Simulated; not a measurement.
# Cu2O2, a composed functional: a self-consistent calculation at fixed positions

Program: an electronic-structure code (development build), plane waves with its own PAW datasets. The cell is strained, with displaced atoms. It was generated, and needn't be a real material.

## Input

Lengths are in Å, energies in eV and positions fractional. Keys for the starting density, mixing and convergence are left out.

```yaml
crystal:
  lattice:
    - [2.337452, 1.714015, -0.006761]
    - [2.361099, -1.746403, 0.012055]
    - [0.867973, 0.021768, -5.036801]
  atoms:
    - { symbol: Cu, position: [0.537102, 0.995871, 0.969704], spin: 1.0 }
    - { symbol: Cu, position: [0.97682, 0.440713, 0.516645], spin: -1.0 }
    - { symbol: O, position: [0.43402, 0.561195, 0.717509] }
    - { symbol: O, position: [0.650721, 0.385169, 0.263229] }
kpoints:
  mp_grid: { grid: [6, 6, 4], shift: [0, 0, 0] }
magnetization:
  spin_polarized: true
scf:
  occupations: { method: fermi_dirac }
hamiltonian:
  pseudopotentials: { kind: paw }
  xc: { preset: r2scan0, exx: 0.131 }
basis:
  ecutwfc: 500
```

## Result

- Free energy: -14393.7225 eV per cell, -3598.4306 eV per atom (its zero depends on the PAW datasets)
- Energy extrapolated to zero smearing: -14393.7224 eV per cell
- Valence electrons: 50
- k-points at the start of the run: 76
- Spin: collinear
- Total spin moment of the cell: about 0.0 μB

Electrons near each atom are the smooth valence density's integral over a sphere (radii in Å: Cu 1.40, O 0.95). The spheres may overlap, only waves up to 11 Å⁻¹ are summed, and the values aren't ionic charges. The spin moments are the program's own, from other spheres that don't overlap.

| Atom | Electrons | Spin moment, μB |
|---|---|---|
| Cu 1 | 18.51 | 0.63 |
| Cu 2 | 19.77 | -0.62 |
| O 3 | 5.86 | 0.01 |
| O 4 | 5.73 | 0.03 |

Long-wave Fourier components of the smooth valence density, as its integral over the cell times exp(-iG·r), in electrons:

| h k l | d, Å | Re | Im |
|---|---|---|---|
| 0 0 1 | 5.038 | -1.78 | 4.82 |
| 0 1 0 | 2.792 | -6.16 | -5.93 |
| 1 0 0 | 2.752 | -6.08 | 6.96 |
| 0 1 1 | 2.545 | 22.8 | 5.64 |
| 1 0 1 | 2.534 | -20.9 | -1.19 |
| 0 0 2 | 2.519 | 17.7 | 1.26 |
| 0 1 -1 | 2.351 | 28.5 | 4.24 |
| 1 1 0 | 2.315 | -16.2 | -4.35 |
| 1 0 -1 | 2.311 | -27.2 | 3.24 |
| 1 1 1 | 2.253 | -2.94 | 5.29 |
| 1 1 -1 | 1.981 | -1.37 | 11.0 |
| 1 0 2 | 1.968 | 3.41 | -2.88 |
| 0 1 2 | 1.963 | 4.69 | 4.27 |
| 1 1 2 | 1.869 | -26.0 | -5.29 |

This state isn't known to be the ground state.
